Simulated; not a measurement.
# BInSc2Gd, a composed functional: a self-consistent calculation at fixed positions

Program: an electronic-structure code (development build), plane waves with its own PAW datasets. The cell is a crystal's, with a point defect. It was generated, and needn't be a real material.

## Input

Lengths are in Å, energies in eV and positions fractional. Keys for the starting density, mixing and convergence are left out.

```yaml
crystal:
  lattice:
    - [4.771445, 0.036314, 0.14334]
    - [0.036314, 4.76351, 0.079227]
    - [0.14334, 0.079227, 4.769078]
  atoms:
    - { symbol: B, position: [0.525933, 0.504292, 0.489093] }
    - { symbol: In, position: [0.992853, 0.982988, 0.009132] }
    - { symbol: Sc, position: [0.99904, 0.497328, 0.482485] }
    - { symbol: Gd, position: [0.509503, 0.999988, 0.496887] }
    - { symbol: Sc, position: [0.520187, 0.505121, 0.99151] }
kpoints:
  mp_grid: { grid: [4, 4, 4], shift: [0.5, 0.0, 0.0] }
magnetization:
  spin_polarized: false
scf:
  occupations: { method: gaussian, width: 0.0319 }
  lower_state_search: "off"
hamiltonian:
  pseudopotentials: { kind: paw }
  xc: { exchange: { slater: 0.67, rpbe: 0.33 }, correlation: pbesol }
basis:
  ecutwfc: 420
```

## Result

- Free energy: -18973.1514 eV per cell, -3794.6303 eV per atom (its zero depends on the PAW datasets)
- Energy extrapolated to zero smearing: -18973.1288 eV per cell
- Valence electrons: 56
- k-points at the start of the run: 32
- Spin: not polarised

Electrons near each atom are the smooth valence density's integral over a sphere (radii in Å: B 1.15, In 1.40, Sc 1.40, Gd 1.40). The spheres may overlap, only waves up to 11 Å⁻¹ are summed, and the values aren't ionic charges.

| Atom | Electrons |
|---|---|
| B 1 | 2.88 |
| In 2 | 11.51 |
| Sc 3 | 9.55 |
| Gd 4 | 16.02 |
| Sc 5 | 9.53 |

Long-wave Fourier components of the smooth valence density, as its integral over the cell times exp(-iG·r), in electrons:

| h k l | d, Å | Re | Im |
|---|---|---|---|
| 1 0 0 | 4.765 | -6.08 | 2.86 |
| 0 1 0 | 4.761 | 5.00 | 1.31 |
| 0 0 1 | 4.761 | -6.17 | -1.52 |
| 1 0 1 | 3.473 | 8.13 | -1.07 |
| 0 1 1 | 3.423 | -1.45 | 0.99 |
| 1 1 0 | 3.391 | -1.59 | 0.35 |
| 1 -1 0 | 3.345 | -1.45 | -0.66 |
| 0 1 -1 | 3.313 | -1.53 | 1.35 |
| 1 0 -1 | 3.272 | 7.67 | 1.42 |
| 1 1 1 | 2.852 | 27.8 | 0.61 |
| 1 -1 1 | 2.762 | 27.0 | -0.78 |
| 1 -1 -1 | 2.713 | 26.5 | -2.06 |
| 1 1 -1 | 2.680 | 26.1 | -0.72 |
| 2 0 0 | 2.382 | 24.8 | -2.01 |

This state isn't known to be the ground state.
